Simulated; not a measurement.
# ZnBr2, PBEsol: a self-consistent calculation at fixed positions

Program: an electronic-structure code (development build), plane waves with its own PAW datasets. The cell matches entry 9009135 of the Crystallography Open Database, at 1.009 times its volume per atom.

## Input

Lengths are in Å, energies in eV and positions fractional. Keys for the starting density, mixing and convergence are left out.

```yaml
crystal:
  lattice:
    - [1.96589035, 1.13501081, 6.26209296]
    - [-1.96589035, 1.13501081, 6.26209296]
    - [0.0, -2.27001158, 6.26209296]
  atoms:
    - { symbol: Zn, position: [0.0, 0.0, 0.0] }
    - { symbol: Br, position: [0.25, 0.25, 0.25] }
    - { symbol: Br, position: [0.75, 0.75, 0.75] }
kpoints:
  mp_grid: { grid: [5, 5, 5], shift: [0.5, 0.5, 0.5] }
magnetization:
  spin_polarized: false
scf:
  occupations: { method: fermi_dirac, width: 0.0315 }
  lower_state_search: "off"
hamiltonian:
  pseudopotentials: { kind: paw }
  xc: pbesol
basis:
  ecutwfc: 420
```

## Result

- Free energy: -8755.9815 eV per cell, -2918.6605 eV per atom (its zero depends on the PAW datasets)
- Energy extrapolated to zero smearing: -8755.9815 eV per cell
- Valence electrons: 26
- k-points at the start of the run: 19
- Spin: not polarised

Electrons near each atom are the smooth valence density's integral over a sphere (radii in Å: Zn 1.40, Br 1.40). The spheres may overlap, only waves up to 11 Å⁻¹ are summed, and the values aren't ionic charges.

| Atom | Electrons |
|---|---|
| Zn 1 | 10.82 |
| Br 2 | 5.99 |
| Br 3 | 5.99 |

Long-wave Fourier components of the smooth valence density, as its integral over the cell times exp(-iG·r), in electrons:

| h k l | d, Å | Re | Im |
|---|---|---|---|
| 1 1 1 | 6.262 | 10.7 | 0.00 |
| 0 0 1 | 3.350 | 8.79 | 0.00 |
| 1 0 0 | 3.350 | 8.79 | 0.00 |
| 0 1 0 | 3.350 | 8.79 | 0.00 |
| 1 0 1 | 3.201 | 2.26 | 0.00 |
| 0 1 1 | 3.201 | 2.26 | 0.00 |
| 1 1 0 | 3.201 | 2.26 | 0.00 |
| 2 2 2 | 3.131 | 2.45 | 0.00 |
| 1 1 2 | 2.757 | 12.7 | 0.00 |
| 2 1 1 | 2.757 | 12.7 | 0.00 |
| 1 2 1 | 2.757 | 12.7 | 0.00 |
| 2 1 2 | 2.523 | 7.49 | 0.00 |
| 1 2 2 | 2.523 | 7.49 | 0.00 |
| 2 2 1 | 2.523 | 7.49 | 0.00 |

This state isn't known to be the ground state.
